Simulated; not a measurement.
# Rb2Sc2S4Se, PBEsol: a self-consistent calculation at fixed positions

Program: an electronic-structure code (development build), plane waves with its own PAW datasets. The cell is a crystal's, with a point defect. It was generated, and needn't be a real material.

## Input

Lengths are in Å, energies in eV and positions fractional. Keys for the starting density, mixing and convergence are left out.

```yaml
crystal:
  lattice:
    - [6.107123, 3.531277, 0.01045]
    - [-2.025815, 3.514143, -0.005168]
    - [0.010452, -2.348491, 8.028053]
  atoms:
    - { symbol: Rb, position: [0.988124, 0.022203, 0.001898] }
    - { symbol: Rb, position: [0.502168, 0.443256, 0.986999] }
    - { symbol: Sc, position: [0.260309, 0.7661, 0.509759] }
    - { symbol: Sc, position: [0.76553, 0.243467, 0.499849] }
    - { symbol: S, position: [0.122745, 0.402649, 0.704453] }
    - { symbol: S, position: [0.603909, 0.819256, 0.686826] }
    - { symbol: S, position: [0.357761, 0.152394, 0.323381] }
    - { symbol: S, position: [0.887783, 0.706533, 0.315986] }
    - { symbol: Se, position: [0.042773, 0.236247, 0.4106] }
kpoints:
  mp_grid: { grid: [3, 5, 3], shift: [0.0, 0.5, 0.0] }
magnetization:
  spin_polarized: false
scf:
  occupations: { method: fermi_dirac, width: 0.0365 }
  lower_state_search: "off"
hamiltonian:
  pseudopotentials: { kind: paw }
  xc: pbesol
total_charge: 1
basis:
  ecutwfc: 420
```

## Result

- Free energy: -19634.8936 eV per cell, -2181.6548 eV per atom (its zero depends on the PAW datasets)
- Energy extrapolated to zero smearing: -19634.8832 eV per cell
- Valence electrons: 79
- k-points at the start of the run: 23
- Spin: not polarised

Electrons near each atom are the smooth valence density's integral over a sphere (radii in Å: Rb 1.40, Sc 1.40, S 1.32, Se 1.40). The spheres may overlap, only waves up to 11 Å⁻¹ are summed, and the values aren't ionic charges.

| Atom | Electrons |
|---|---|
| Rb 1 | 7.45 |
| Rb 2 | 7.44 |
| Sc 3 | 9.57 |
| Sc 4 | 9.70 |
| S 5 | 5.26 |
| S 6 | 5.21 |
| S 7 | 5.27 |
| S 8 | 5.40 |
| Se 9 | 15.67 |

Long-wave Fourier components of the smooth valence density, as its integral over the cell times exp(-iG·r), in electrons:

| h k l | d, Å | Re | Im |
|---|---|---|---|
| 0 0 1 | 8.027 | -25.1 | -6.34 |
| 1 0 0 | 6.983 | 14.6 | -4.37 |
| 1 0 -1 | 5.683 | -9.82 | 12.8 |
| 1 0 1 | 4.933 | -12.5 | -4.64 |
| 0 0 2 | 4.014 | 20.8 | 12.2 |
| 0 1 -1 | 3.935 | 5.59 | 10.6 |
| 0 1 0 | 3.930 | 2.17 | -13.4 |
| 1 0 -2 | 3.715 | 2.12 | -10.8 |
| 2 0 0 | 3.491 | 6.99 | -3.13 |
| 1 1 -1 | 3.482 | 5.55 | 10.9 |
| 1 -1 0 | 3.476 | 1.93 | 11.4 |
| 2 0 -1 | 3.382 | 6.07 | 7.12 |
| 1 -1 1 | 3.377 | 13.3 | -14.4 |
| 1 1 0 | 3.377 | 9.21 | -10.6 |

This state isn't known to be the ground state.
